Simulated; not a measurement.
# Bi2Pt4ISm, PBE: a self-consistent calculation at fixed positions

Program: an electronic-structure code (development build), plane waves with its own PAW datasets. The cell is a known structure type with other elements put in, at an estimated volume. It was generated, and needn't be a real material.

## Input

Lengths are in Å, energies in eV and positions fractional. Keys for the starting density, mixing and convergence are left out.

```yaml
crystal:
  lattice:
    - [4.229121, 0.0, 0.0]
    - [0.0, 4.229121, 0.0]
    - [0.0, 0.0, 10.304611]
  atoms:
    - { symbol: Bi, position: [0.5, 0.5, 0.7386] }
    - { symbol: Bi, position: [0.5, 0.5, 0.2614] }
    - { symbol: Pt, position: [0.5, 0.0, 0.855] }
    - { symbol: Pt, position: [0.0, 0.5, 0.855] }
    - { symbol: Pt, position: [0.5, 0.0, 0.145] }
    - { symbol: Pt, position: [0.0, 0.5, 0.145] }
    - { symbol: I, position: [0.0, 0.0, 0.5] }
    - { symbol: Sm, position: [0.0, 0.0, 0.0] }
kpoints:
  mp_grid: { grid: [4, 4, 2], shift: [0.0, 0.0, 0.0] }
magnetization:
  spin_polarized: false
scf:
  occupations: { method: fermi_dirac, width: 0.1188 }
  lower_state_search: "off"
hamiltonian:
  pseudopotentials: { kind: paw }
  xc: pbe
basis:
  ecutwfc: 420
```

## Result

- Free energy: -90633.3063 eV per cell, -11329.1633 eV per atom (its zero depends on the PAW datasets)
- Energy extrapolated to zero smearing: -90632.8550 eV per cell
- Valence electrons: 135
- k-points at the start of the run: 12
- Spin: not polarised

Electrons near each atom are the smooth valence density's integral over a sphere (radii in Å: Bi 1.40, Pt 1.40, I 1.40, Sm 1.40). The spheres may overlap, only waves up to 11 Å⁻¹ are summed, and the values aren't ionic charges.

| Atom | Electrons |
|---|---|
| Bi 1 | 13.44 |
| Bi 2 | 13.44 |
| Pt 3 | 17.48 |
| Pt 4 | 17.48 |
| Pt 5 | 17.48 |
| Pt 6 | 17.48 |
| I 7 | 15.02 |
| Sm 8 | 14.62 |

Long-wave Fourier components of the smooth valence density, as its integral over the cell times exp(-iG·r), in electrons:

| h k l | d, Å | Re | Im |
|---|---|---|---|
| 0 0 1 | 10.305 | 38.9 | 0.00 |
| 0 0 2 | 5.152 | -11.3 | 0.00 |
| 0 1 0 | 4.229 | 3.30 | 0.00 |
| 1 0 0 | 4.229 | 3.30 | 0.00 |
| 0 1 1 | 3.912 | -0.02 | 0.00 |
| 0 1 -1 | 3.912 | -0.02 | 0.00 |
| 1 0 1 | 3.912 | -0.02 | 0.00 |
| 1 0 -1 | 3.912 | -0.02 | 0.00 |
| 0 0 3 | 3.435 | -42.3 | 0.00 |
| 0 1 2 | 3.269 | 37.2 | 0.00 |
| 0 1 -2 | 3.269 | 37.2 | 0.00 |
| 1 0 2 | 3.269 | 37.2 | 0.00 |
| 1 0 -2 | 3.269 | 37.2 | 0.00 |
| 1 1 0 | 2.990 | -8.93 | 0.00 |

This state isn't known to be the ground state.
